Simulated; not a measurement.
# Hg2Pd2, PBE0: a self-consistent calculation at fixed positions

Program: an electronic-structure code (development build), plane waves with its own PAW datasets. The cell matches entry 1537801 of the Crystallography Open Database, at 0.978 times its volume per atom.

## Input

Lengths are in Å, energies in eV and positions fractional. Keys for the starting density, mixing and convergence are left out.

```yaml
crystal:
  lattice:
    - [4.253743, 0.0, 0.0]
    - [0.0, 4.253743, 0.0]
    - [0.0, 0.0, 3.665068]
  atoms:
    - { symbol: Hg, position: [0.0, 0.0, 0.0] }
    - { symbol: Pd, position: [0.0, 0.5, 0.5] }
    - { symbol: Pd, position: [0.5, 0.0, 0.5] }
    - { symbol: Hg, position: [0.5, 0.5, 0.0] }
kpoints:
  mp_grid: { grid: [3, 3, 3], shift: [0, 0, 0] }
magnetization:
  spin_polarized: false
scf:
  occupations: { method: methfessel_paxton, width: 0.0282 }
hamiltonian:
  pseudopotentials: { kind: paw }
  xc: pbe0
basis:
  ecutwfc: 420
```

## Result

The hybrid ran on the mesh above. Its free energy and density were then corrected to a 4×4×5 mesh, by adding the change that a PBE run showed between the two meshes.

- Free energy: -41578.2173 eV per cell, -10394.5543 eV per atom (its zero depends on the PAW datasets)
- Valence electrons: 76
- k-points at the start of the run: 6
- Spin: not polarised

Electrons near each atom are the smooth valence density's integral over a sphere (radii in Å: Hg 1.40, Pd 1.40). The spheres may overlap, only waves up to 11 Å⁻¹ are summed, and the values aren't ionic charges.

| Atom | Electrons |
|---|---|
| Hg 1 | 18.75 |
| Pd 2 | 17.38 |
| Pd 3 | 17.38 |
| Hg 4 | 18.75 |

Long-wave Fourier components of the smooth valence density, as its integral over the cell times exp(-iG·r), in electrons:

| h k l | d, Å | Re | Im |
|---|---|---|---|
| 0 0 1 | 3.665 | 1.97 | 0.00 |
| 1 1 0 | 3.008 | 1.62 | 0.00 |
| 1 -1 0 | 3.008 | 1.62 | 0.00 |
| 1 1 1 | 2.325 | 37.4 | 0.00 |
| 1 1 -1 | 2.325 | 37.4 | 0.00 |
| 1 -1 1 | 2.325 | 37.4 | 0.00 |
| 1 -1 -1 | 2.325 | 37.4 | 0.00 |
| 0 2 0 | 2.127 | 33.3 | 0.00 |
| 2 0 0 | 2.127 | 33.3 | 0.00 |
| 0 2 1 | 1.840 | 0.49 | 0.00 |
| 0 2 -1 | 1.840 | 0.49 | 0.00 |
| 2 0 1 | 1.840 | 0.49 | 0.00 |
| 2 0 -1 | 1.840 | 0.49 | 0.00 |
| 0 0 2 | 1.833 | 26.3 | 0.00 |

This state isn't known to be the ground state.
